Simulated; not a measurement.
# ThAs, a composed functional: a self-consistent calculation at fixed positions

Program: an electronic-structure code (development build), plane waves with its own PAW datasets. The cell is a known structure type with other elements put in, at an estimated volume. It was generated, and needn't be a real material.

## Input

Lengths are in Å, energies in eV and positions fractional. Keys for the starting density, mixing and convergence are left out.

```yaml
crystal:
  lattice:
    - [0.0, 2.978534, 2.978534]
    - [2.978534, 0.0, 2.978534]
    - [2.978534, 2.978534, 0.0]
  atoms:
    - { symbol: Th, position: [0.5, 0.5, 0.5] }
    - { symbol: As, position: [0.0, 0.0, 0.0] }
kpoints:
  mp_grid: { grid: [3, 3, 3], shift: [0, 0, 0] }
magnetization:
  spin_polarized: false
scf:
  occupations: { method: fermi_dirac }
hamiltonian:
  pseudopotentials: { kind: paw }
  xc: { preset: r2scan0, exx: 0.398 }
basis:
  ecutwfc: 500
```

## Result

The hybrid ran on the mesh above. Its free energy and density were then corrected to a 5×5×5 mesh, by adding the change that an r2SCAN run showed between the two meshes.

- Free energy: -18105.8992 eV per cell, -9052.9496 eV per atom (its zero depends on the PAW datasets)
- Valence electrons: 27
- k-points at the start of the run: 4
- Spin: not polarised

Electrons near each atom are the smooth valence density's integral over a sphere (radii in Å: Th 1.40, As 1.40). The spheres may overlap, only waves up to 11 Å⁻¹ are summed, and the values aren't ionic charges.

| Atom | Electrons |
|---|---|
| Th 1 | 8.43 |
| As 2 | 14.44 |

Long-wave Fourier components of the smooth valence density, as its integral over the cell times exp(-iG·r), in electrons:

| h k l | d, Å | Re | Im |
|---|---|---|---|
| 0 0 1 | 3.439 | 6.25 | 0.00 |
| 0 1 0 | 3.439 | 6.25 | 0.00 |
| 1 0 0 | 3.439 | 6.25 | 0.00 |
| 1 1 1 | 3.439 | 6.25 | 0.00 |
| 0 1 1 | 2.978 | 13.7 | 0.00 |
| 1 0 1 | 2.978 | 13.7 | 0.00 |
| 1 1 0 | 2.978 | 13.7 | 0.00 |
| 0 1 -1 | 2.106 | 8.79 | 0.00 |
| 1 0 -1 | 2.106 | 8.79 | 0.00 |
| 1 1 2 | 2.106 | 8.79 | 0.00 |
| 1 2 1 | 2.106 | 8.79 | 0.00 |
| 1 -1 0 | 2.106 | 8.79 | 0.00 |
| 2 1 1 | 2.106 | 8.79 | 0.00 |
| 1 1 -1 | 1.796 | 5.79 | 0.00 |

This state isn't known to be the ground state.
